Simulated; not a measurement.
# Cs2S4Ag5, r2SCAN: a self-consistent calculation at fixed positions

Program: an electronic-structure code (development build), plane waves with its own PAW datasets. The cell is a crystal's, with a point defect. It was generated, and needn't be a real material.

## Input

Lengths are in Å, energies in eV and positions fractional. Keys for the starting density, mixing and convergence are left out.

```yaml
crystal:
  lattice:
    - [-0.019762, 4.348251, 0.021509]
    - [7.955778, -2.211079, 0.094253]
    - [3.340009, -0.057141, -8.153628]
  atoms:
    - { symbol: Cs, position: [0.131868, 0.267254, 0.965662] }
    - { symbol: Cs, position: [0.850404, 0.727942, 0.038846] }
    - { symbol: S, position: [0.215753, 0.395448, 0.318318] }
    - { symbol: S, position: [0.808581, 0.61885, 0.682034] }
    - { symbol: Ag, position: [0.58685, 0.202049, 0.341295] }
    - { symbol: Ag, position: [0.39612, 0.819657, 0.639684] }
    - { symbol: Ag, position: [0.692692, 0.370174, 0.575635] }
    - { symbol: Ag, position: [0.318205, 0.635021, 0.417989] }
    - { symbol: Ag, position: [0.038177, 0.109882, 0.607257] }
    - { symbol: S, position: [0.521663, 0.036975, 0.761317] }
    - { symbol: S, position: [0.482558, 0.961633, 0.232047] }
kpoints:
  mp_grid: { grid: [4, 3, 3], shift: [0.5, 0.0, 0.5] }
magnetization:
  spin_polarized: false
scf:
  occupations: { method: fermi_dirac, width: 0.0125 }
  lower_state_search: "off"
hamiltonian:
  pseudopotentials: { kind: paw }
  xc: r2scan
basis:
  ecutwfc: 500
```

## Result

- Free energy: -53019.6306 eV per cell, -4819.9664 eV per atom (its zero depends on the PAW datasets)
- Energy extrapolated to zero smearing: -53019.6283 eV per cell
- Valence electrons: 137
- k-points at the start of the run: 18
- Spin: not polarised

Electrons near each atom are the smooth valence density's integral over a sphere (radii in Å: Cs 1.40, S 1.32, Ag 1.40). The spheres may overlap, only waves up to 11 Å⁻¹ are summed, and the values aren't ionic charges.

| Atom | Electrons |
|---|---|
| Cs 1 | 6.70 |
| Cs 2 | 6.69 |
| S 3 | 5.33 |
| S 4 | 5.24 |
| Ag 5 | 18.06 |
| Ag 6 | 18.09 |
| Ag 7 | 18.06 |
| Ag 8 | 18.06 |
| Ag 9 | 18.08 |
| S 10 | 5.43 |
| S 11 | 5.25 |

Long-wave Fourier components of the smooth valence density, as its integral over the cell times exp(-iG·r), in electrons:

| h k l | d, Å | Re | Im |
|---|---|---|---|
| 0 0 1 | 8.197 | -55.3 | 9.01 |
| 0 1 0 | 7.393 | 3.10 | -11.2 |
| 0 1 1 | 6.888 | -2.22 | 17.5 |
| 0 1 -1 | 4.699 | 11.6 | -2.51 |
| 0 1 2 | 4.318 | -9.33 | -14.0 |
| 1 -1 0 | 4.177 | -22.0 | 4.07 |
| 1 0 0 | 4.166 | -21.3 | -4.20 |
| 0 0 2 | 4.098 | 6.37 | -15.6 |
| 0 2 1 | 3.957 | -6.57 | 12.8 |
| 1 -1 -1 | 3.905 | 18.2 | -10.8 |
| 1 0 1 | 3.863 | 13.6 | 15.6 |
| 0 2 0 | 3.696 | -21.5 | -11.4 |
| 1 0 -1 | 3.581 | 18.9 | -7.27 |
| 1 -1 1 | 3.562 | 18.4 | 3.25 |

This state isn't known to be the ground state.
